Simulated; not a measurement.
# Sc2N2I2Pd3YbB, a composed functional: a self-consistent calculation at fixed positions

Program: an electronic-structure code (development build), plane waves with its own PAW datasets. The cell is a stack of two films. It was generated, and needn't be a real material.

## Input

Lengths are in Å, energies in eV and positions fractional. Keys for the starting density, mixing and convergence are left out.

```yaml
crystal:
  lattice:
    - [4.081515, -0.017598, 0.001853]
    - [0.017598, -4.029723, 0.011456]
    - [0.006301, -0.038954, 13.798702]
  atoms:
    - { symbol: Sc, position: [0.629308, 0.380323, 0.399224] }
    - { symbol: Sc, position: [0.12575, 0.891228, 0.23241] }
    - { symbol: "N", position: [0.127858, 0.409756, 0.318733] }
    - { symbol: "N", position: [0.625732, 0.884282, 0.31671] }
    - { symbol: I, position: [0.6251, 0.381958, 0.107705] }
    - { symbol: I, position: [0.122418, 0.867239, 0.528587] }
    - { symbol: Pd, position: [0.814981, 0.693106, 0.745675], spin: 1.0 }
    - { symbol: Pd, position: [0.798968, 0.217421, 0.906039], spin: 1.0 }
    - { symbol: Pd, position: [0.308906, 0.717619, 0.899774], spin: 1.0 }
    - { symbol: Yb, position: [0.30052, 0.219688, 0.744246], spin: 1.0 }
    - { symbol: B, position: [0.803695, 0.71564, 0.903746] }
kpoints:
  mp_grid: { grid: [5, 5, 2], shift: [0.5, 0.0, 0.0] }
magnetization:
  spin_polarized: true
scf:
  occupations: { method: fermi_dirac, width: 0.0337 }
hamiltonian:
  pseudopotentials: { kind: paw }
  xc:
    exchange: { pbe: { weight: 1.0, kappa: 0.945, mu: 0.1354 } }
    correlation: { pbe: { weight: 1.0, beta: 0.0398 } }
basis:
  ecutwfc: 420
```

## Result

- Free energy: -54511.2593 eV per cell, -4955.5690 eV per atom (its zero depends on the PAW datasets)
- Energy extrapolated to zero smearing: -54511.2471 eV per cell
- Valence electrons: 147
- k-points at the start of the run: 26
- Spin: collinear
- Total spin moment of the cell: about -0.5 μB

Electrons near each atom are the smooth valence density's integral over a sphere (radii in Å: Sc 1.40, N 1.02, I 1.40, Pd 1.40, Yb 1.40, B 1.15). The spheres may overlap, only waves up to 11 Å⁻¹ are summed, and the values aren't ionic charges. The spin moments are the program's own, from other spheres that don't overlap.

| Atom | Electrons | Spin moment, μB |
|---|---|---|
| Sc 1 | 9.45 | -0.01 |
| Sc 2 | 9.41 | -0.02 |
| N 3 | 4.59 | -0.25 |
| N 4 | 4.59 | -0.25 |
| I 5 | 15.07 | 0.00 |
| I 6 | 15.08 | 0.00 |
| Pd 7 | 17.37 | 0.00 |
| Pd 8 | 17.58 | 0.00 |
| Pd 9 | 17.55 | 0.00 |
| Yb 10 | 22.14 | 0.04 |
| B 11 | 3.28 | 0.00 |

Long-wave Fourier components of the smooth valence density, as its integral over the cell times exp(-iG·r), in electrons:

| h k l | d, Å | Re | Im |
|---|---|---|---|
| 0 0 1 | 13.799 | 15.1 | 29.6 |
| 0 0 2 | 6.899 | -21.5 | 25.0 |
| 0 0 3 | 4.599 | -13.6 | -6.51 |
| 1 0 0 | 4.081 | -0.28 | -2.89 |
| 0 1 0 | 4.030 | -2.54 | -2.70 |
| 1 0 1 | 3.915 | -1.43 | 16.7 |
| 1 0 -1 | 3.913 | -20.0 | 8.21 |
| 0 1 1 | 3.874 | -10.7 | -6.11 |
| 0 1 -1 | 3.862 | -9.43 | -12.8 |
| 1 0 2 | 3.514 | -2.23 | 6.28 |
| 1 0 -2 | 3.511 | 3.13 | 8.07 |
| 0 1 2 | 3.488 | -1.73 | 3.87 |
| 0 1 -2 | 3.471 | 1.78 | 6.37 |
| 0 0 4 | 3.450 | 7.40 | 8.38 |

This state isn't known to be the ground state.
